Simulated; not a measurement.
# V2O8Mo, PBE: a self-consistent calculation at fixed positions

Program: an electronic-structure code (development build), plane waves with its own PAW datasets. The cell is disordered. It was generated, and needn't be a real material.

## Input

Lengths are in Å, energies in eV and positions fractional. Keys for the starting density, mixing and convergence are left out.

```yaml
crystal:
  lattice:
    - [5.372086, -0.142473, 0.389521]
    - [1.016591, 4.686064, 0.849851]
    - [0.730488, -0.565848, 6.088666]
  atoms:
    - { symbol: V, position: [0.989986, 0.551284, 0.281026] }
    - { symbol: V, position: [0.233273, 0.500146, 0.722829] }
    - { symbol: O, position: [0.35587, 0.765314, 0.014085] }
    - { symbol: O, position: [0.839232, 0.069227, 0.3965] }
    - { symbol: O, position: [0.125584, 0.126249, 0.041877] }
    - { symbol: O, position: [0.522581, 0.544638, 0.246027] }
    - { symbol: Mo, position: [0.661217, 0.12431, 0.985628] }
    - { symbol: O, position: [0.421262, 0.965694, 0.704451] }
    - { symbol: O, position: [0.752927, 0.714714, 0.720972] }
    - { symbol: O, position: [0.444664, 0.189429, 0.397828] }
    - { symbol: O, position: [0.240202, 0.940426, 0.315303] }
kpoints:
  mp_grid: { grid: [4, 4, 3], shift: [0.0, 0.0, 0.0] }
magnetization:
  spin_polarized: false
scf:
  occupations: { method: tetrahedron }
  lower_state_search: "off"
hamiltonian:
  pseudopotentials: { kind: paw }
  xc: pbe
basis:
  ecutwfc: 420
```

## Result

- Free energy: -15286.8572 eV per cell, -1389.7143 eV per atom (its zero depends on the PAW datasets)
- Valence electrons: 88
- k-points at the start of the run: 26
- Spin: not polarised

Electrons near each atom are the smooth valence density's integral over a sphere (radii in Å: V 1.40, O 0.95, Mo 1.40). The spheres may overlap, only waves up to 11 Å⁻¹ are summed, and the values aren't ionic charges.

| Atom | Electrons |
|---|---|
| V 1 | 11.29 |
| V 2 | 11.31 |
| O 3 | 5.29 |
| O 4 | 5.24 |
| O 5 | 5.32 |
| O 6 | 5.30 |
| Mo 7 | 11.79 |
| O 8 | 5.27 |
| O 9 | 5.28 |
| O 10 | 5.25 |
| O 11 | 5.25 |

Long-wave Fourier components of the smooth valence density, as its integral over the cell times exp(-iG·r), in electrons:

| h k l | d, Å | Re | Im |
|---|---|---|---|
| 0 0 1 | 6.027 | 4.86 | -7.29 |
| 1 0 0 | 5.202 | -5.28 | -7.65 |
| 0 1 0 | 4.763 | 2.01 | -0.06 |
| 1 0 1 | 4.332 | -1.11 | -5.92 |
| 0 1 1 | 3.879 | 1.83 | -2.87 |
| 1 1 0 | 3.875 | -5.79 | 8.29 |
| 1 0 -1 | 3.636 | -6.78 | 9.08 |
| 0 1 -1 | 3.609 | 8.79 | -1.47 |
| 1 1 1 | 3.586 | 0.47 | -10.8 |
| 1 -1 0 | 3.237 | -12.2 | 3.65 |
| 0 0 2 | 3.014 | -12.3 | 6.20 |
| 1 1 -1 | 3.009 | 13.3 | 3.15 |
| 1 -1 1 | 2.924 | -15.7 | 7.36 |
| 1 0 2 | 2.832 | -9.60 | 9.20 |

This state isn't known to be the ground state.
